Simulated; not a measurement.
# AgCd, PBEsol: a self-consistent calculation at fixed positions

Program: an electronic-structure code (development build), plane waves with its own PAW datasets. The cell is a known structure type with other elements put in, at an estimated volume. It was generated, and needn't be a real material.

## Input

Lengths are in Å, energies in eV and positions fractional. Keys for the starting density, mixing and convergence are left out.

```yaml
crystal:
  lattice:
    - [3.384138, 0.0, 0.0]
    - [0.0, 3.384138, 0.0]
    - [0.0, 0.0, 3.384138]
  atoms:
    - { symbol: Ag, position: [0.0, 0.0, 0.0] }
    - { symbol: Cd, position: [0.5, 0.5, 0.5] }
kpoints:
  mp_grid: { grid: [5, 5, 5], shift: [0.5, 0.5, 0.5] }
magnetization:
  spin_polarized: false
scf:
  occupations: { method: fermi_dirac }
  lower_state_search: "off"
hamiltonian:
  pseudopotentials: { kind: paw }
  xc: pbesol
basis:
  ecutwfc: 420
```

## Result

- Free energy: -15706.4084 eV per cell, -7853.2042 eV per atom (its zero depends on the PAW datasets)
- Energy extrapolated to zero smearing: -15706.3958 eV per cell
- Valence electrons: 39
- k-points at the start of the run: 10
- Spin: not polarised

Electrons near each atom are the smooth valence density's integral over a sphere (radii in Å: Ag 1.40, Cd 1.40). The spheres may overlap, only waves up to 11 Å⁻¹ are summed, and the values aren't ionic charges.

| Atom | Electrons |
|---|---|
| Ag 1 | 18.04 |
| Cd 2 | 18.74 |

Long-wave Fourier components of the smooth valence density, as its integral over the cell times exp(-iG·r), in electrons:

| h k l | d, Å | Re | Im |
|---|---|---|---|
| 0 0 1 | 3.384 | -0.81 | 0.00 |
| 0 1 0 | 3.384 | -0.81 | 0.00 |
| 1 0 0 | 3.384 | -0.81 | 0.00 |
| 0 1 1 | 2.393 | 21.5 | 0.00 |
| 0 1 -1 | 2.393 | 21.5 | 0.00 |
| 1 0 1 | 2.393 | 21.5 | 0.00 |
| 1 0 -1 | 2.393 | 21.5 | 0.00 |
| 1 1 0 | 2.393 | 21.5 | 0.00 |
| 1 -1 0 | 2.393 | 21.5 | 0.00 |
| 1 1 1 | 1.954 | -0.89 | 0.00 |
| 1 1 -1 | 1.954 | -0.89 | 0.00 |
| 1 -1 1 | 1.954 | -0.89 | 0.00 |
| 1 -1 -1 | 1.954 | -0.89 | 0.00 |
| 0 0 2 | 1.692 | 13.7 | 0.00 |

This state isn't known to be the ground state.
